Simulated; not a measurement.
# Cd2FP2, r2SCAN: a self-consistent calculation at fixed positions

Program: an electronic-structure code (development build), plane waves with its own PAW datasets. The cell is a known structure type with other elements put in, at an estimated volume, with no exact symmetry. It was generated, and needn't be a real material.

## Input

Lengths are in Å, energies in eV and positions fractional. Keys for the starting density, mixing and convergence are left out.

```yaml
crystal:
  lattice:
    - [2.1710767, 3.59841719, -0.01926548]
    - [-2.09411643, 3.55398443, 0.08201243]
    - [-0.16649148, 0.05955366, 6.5639956]
  atoms:
    - { symbol: Cd, position: [0.332183, 0.317303, 0.63742] }
    - { symbol: Cd, position: [0.667613, 0.611941, 0.353606] }
    - { symbol: F, position: [0.9999, 0.984135, 0.998597] }
    - { symbol: P, position: [0.323519, 0.347613, 0.252933] }
    - { symbol: P, position: [0.687486, 0.658815, 0.772583] }
kpoints:
  mp_grid: { grid: [5, 5, 3], shift: [0.0, 0.5, 0.0] }
magnetization:
  spin_polarized: false
scf:
  occupations: { method: fermi_dirac, width: 0.0414 }
  lower_state_search: "off"
hamiltonian:
  pseudopotentials: { kind: paw }
  xc: r2scan
basis:
  ecutwfc: 500
```

## Result

- Free energy: -18860.6517 eV per cell, -3772.1303 eV per atom (its zero depends on the PAW datasets)
- Energy extrapolated to zero smearing: -18860.6425 eV per cell
- Valence electrons: 57
- k-points at the start of the run: 38
- Spin: not polarised

Electrons near each atom are the smooth valence density's integral over a sphere (radii in Å: Cd 1.40, F 0.96, P 1.39). The spheres may overlap, only waves up to 11 Å⁻¹ are summed, and the values aren't ionic charges.

| Atom | Electrons |
|---|---|
| Cd 1 | 18.90 |
| Cd 2 | 18.94 |
| F 3 | 6.59 |
| P 4 | 4.41 |
| P 5 | 4.15 |

Long-wave Fourier components of the smooth valence density, as its integral over the cell times exp(-iG·r), in electrons:

| h k l | d, Å | Re | Im |
|---|---|---|---|
| 0 0 1 | 6.557 | -15.5 | -0.64 |
| 1 0 0 | 3.696 | -10.9 | 0.01 |
| 0 1 0 | 3.625 | -14.3 | -3.38 |
| 1 1 0 | 3.575 | -8.00 | -1.85 |
| 0 0 2 | 3.279 | -4.23 | 0.42 |
| 1 0 -1 | 3.266 | -0.97 | 0.37 |
| 0 1 1 | 3.244 | 29.7 | 7.97 |
| 1 0 1 | 3.175 | 29.7 | 1.26 |
| 1 1 1 | 3.164 | -3.66 | -3.03 |
| 1 1 -1 | 3.115 | 28.4 | 5.56 |
| 0 1 -1 | 3.106 | 2.11 | -0.64 |
| 0 1 2 | 2.497 | -8.82 | -3.83 |
| 1 0 -2 | 2.494 | 27.9 | -1.18 |
| 1 1 2 | 2.439 | 27.3 | 6.58 |

This state isn't known to be the ground state.
